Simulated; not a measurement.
# N2OH4, PBE: a self-consistent calculation at fixed positions

Program: an electronic-structure code (development build), plane waves with its own PAW datasets. The system is an isolated atom, molecule or cluster in a periodic box.

## Input

Lengths are in Å, energies in eV and positions fractional. Keys for the starting density, mixing and convergence are left out.

```yaml
crystal:
  lattice:
    - [10.150495, 0.0, 0.0]
    - [0.0, 9.767515, 0.0]
    - [0.0, 0.0, 10.932466]
  atoms:
    - { symbol: "N", position: [0.475059164, 0.556002591, 0.420225954] }
    - { symbol: O, position: [0.451545072, 0.49699965, 0.534745795] }
    - { symbol: "N", position: [0.58057631, 0.46350355, 0.576265558] }
    - { symbol: H, position: [0.489144185, 0.485393656, 0.359262733] }
    - { symbol: H, position: [0.386939534, 0.597888745, 0.399570445] }
    - { symbol: H, position: [0.57049202, 0.402111255, 0.640737267] }
    - { symbol: H, position: [0.613060466, 0.552091506, 0.609867717] }
kpoints:
  mp_grid: { grid: [1, 1, 1], shift: [0.0, 0.0, 0.0] }
magnetization:
  spin_polarized: false
scf:
  occupations: { method: fermi_dirac }
  lower_state_search: "off"
hamiltonian:
  pseudopotentials: { kind: paw }
  xc: pbe
basis:
  ecutwfc: 420
```

## Result

- Free energy: -1395.6829 eV per cell, -199.3833 eV per atom (its zero depends on the PAW datasets)
- Energy extrapolated to zero smearing: -1395.6829 eV per cell
- Valence electrons: 20
- k-points at the start of the run: 1
- Spin: not polarised

Electrons near each atom are the smooth valence density's integral over a sphere (radii in Å: N 1.02, O 0.95, H 0.66). The spheres may overlap, only waves up to 11 Å⁻¹ are summed, and the values aren't ionic charges.

| Atom | Electrons |
|---|---|
| N 1 | 5.58 |
| O 2 | 5.92 |
| N 3 | 5.58 |
| H 4 | 1.07 |
| H 5 | 0.99 |
| H 6 | 1.15 |
| H 7 | 1.01 |

Long-wave Fourier components of the smooth valence density, as its integral over the cell times exp(-iG·r), in electrons:

| h k l | d, Å | Re | Im |
|---|---|---|---|
| 0 0 1 | 10.932 | -17.1 | 1.19 |
| 1 0 0 | 10.150 | -17.8 | 0.23 |
| 0 1 0 | 9.768 | -18.4 | 0.68 |
| 1 0 1 | 7.439 | 13.3 | -0.75 |
| 1 0 -1 | 7.439 | 17.2 | 0.80 |
| 0 1 1 | 7.284 | 17.5 | -1.81 |
| 0 1 -1 | 7.284 | 14.0 | 0.62 |
| 1 1 0 | 7.038 | 17.4 | -0.88 |
| 1 -1 0 | 7.038 | 15.3 | 0.51 |
| 1 1 1 | 5.918 | -14.8 | 1.40 |
| 1 1 -1 | 5.918 | -15.1 | -0.28 |
| 1 -1 1 | 5.918 | -9.97 | 0.12 |
| 1 -1 -1 | 5.918 | -16.5 | -1.46 |
| 0 0 2 | 5.466 | 10.2 | -2.16 |

This state isn't known to be the ground state.
